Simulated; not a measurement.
# Co6Mo6B, a composed functional: a self-consistent calculation at fixed positions

Program: an electronic-structure code (development build), plane waves with its own PAW datasets. The cell is a crystal's, with a point defect. It was generated, and needn't be a real material.

## Input

Lengths are in Å, energies in eV and positions fractional. Keys for the starting density, mixing and convergence are left out.

```yaml
crystal:
  lattice:
    - [2.452055, 4.156651, 0.05221]
    - [-2.426592, 4.14195, 0.055952]
    - [-0.015197, -2.654232, 8.434107]
  atoms:
    - { symbol: Co, position: [0.10722, 0.046586, 0.728731] }
    - { symbol: Co, position: [0.624088, 0.049017, 0.76019] }
    - { symbol: Co, position: [0.077603, 0.645748, 0.799871] }
    - { symbol: Co, position: [0.460109, 0.914244, 0.228272] }
    - { symbol: Co, position: [0.884179, 0.929715, 0.247449] }
    - { symbol: Co, position: [0.910003, 0.430873, 0.227765] }
    - { symbol: Mo, position: [0.155927, 0.194949, 0.489409] }
    - { symbol: Mo, position: [0.838179, 0.806343, 0.457561] }
    - { symbol: B, position: [0.0429, 0.002949, 0.034984] }
    - { symbol: Mo, position: [0.443221, 0.425414, 0.35306] }
    - { symbol: Mo, position: [0.528909, 0.560973, 0.658944] }
    - { symbol: Mo, position: [0.344899, 0.328775, 0.063931] }
    - { symbol: Mo, position: [0.640052, 0.657882, 0.964928] }
kpoints:
  mp_grid: { grid: [4, 4, 2], shift: [0.5, 0.0, 0.5] }
magnetization:
  spin_polarized: false
scf:
  occupations: { method: fermi_dirac }
  lower_state_search: "off"
hamiltonian:
  pseudopotentials: { kind: paw }
  xc: { exchange: r2scan, correlation: pbesol }
basis:
  ecutwfc: 500
```

## Result

- Free energy: -60813.9696 eV per cell, -4677.9977 eV per atom (its zero depends on the PAW datasets)
- Energy extrapolated to zero smearing: -60813.7399 eV per cell
- Valence electrons: 189
- k-points at the start of the run: 16
- Spin: not polarised

Electrons near each atom are the smooth valence density's integral over a sphere (radii in Å: Co 1.39, Mo 1.40, B 1.15). The spheres may overlap, only waves up to 11 Å⁻¹ are summed, and the values aren't ionic charges.

| Atom | Electrons |
|---|---|
| Co 1 | 17.18 |
| Co 2 | 17.09 |
| Co 3 | 17.10 |
| Co 4 | 17.83 |
| Co 5 | 17.83 |
| Co 6 | 17.55 |
| Mo 7 | 12.73 |
| Mo 8 | 13.09 |
| B 9 | 2.54 |
| Mo 10 | 13.04 |
| Mo 11 | 12.87 |
| Mo 12 | 12.69 |
| Mo 13 | 12.62 |

Long-wave Fourier components of the smooth valence density, as its integral over the cell times exp(-iG·r), in electrons:

| h k l | d, Å | Re | Im |
|---|---|---|---|
| 0 0 1 | 8.468 | -4.32 | -7.17 |
| 0 0 2 | 4.234 | -52.6 | 1.42 |
| 1 0 0 | 4.168 | 4.08 | 5.51 |
| 0 1 0 | 4.148 | 11.3 | 9.11 |
| 1 1 -1 | 4.077 | -0.77 | -14.6 |
| 1 0 -1 | 3.988 | -18.5 | -0.81 |
| 1 1 0 | 3.974 | -15.6 | 6.55 |
| 0 1 -1 | 3.965 | -2.60 | 0.00 |
| 1 0 1 | 3.532 | 4.32 | 2.97 |
| 0 1 1 | 3.524 | -11.5 | 9.73 |
| 1 1 -2 | 3.432 | 14.9 | -4.62 |
| 1 1 1 | 3.255 | -12.9 | 15.3 |
| 1 0 -2 | 3.226 | -6.21 | -14.8 |
| 0 1 -2 | 3.211 | -13.4 | -3.13 |

This state isn't known to be the ground state.
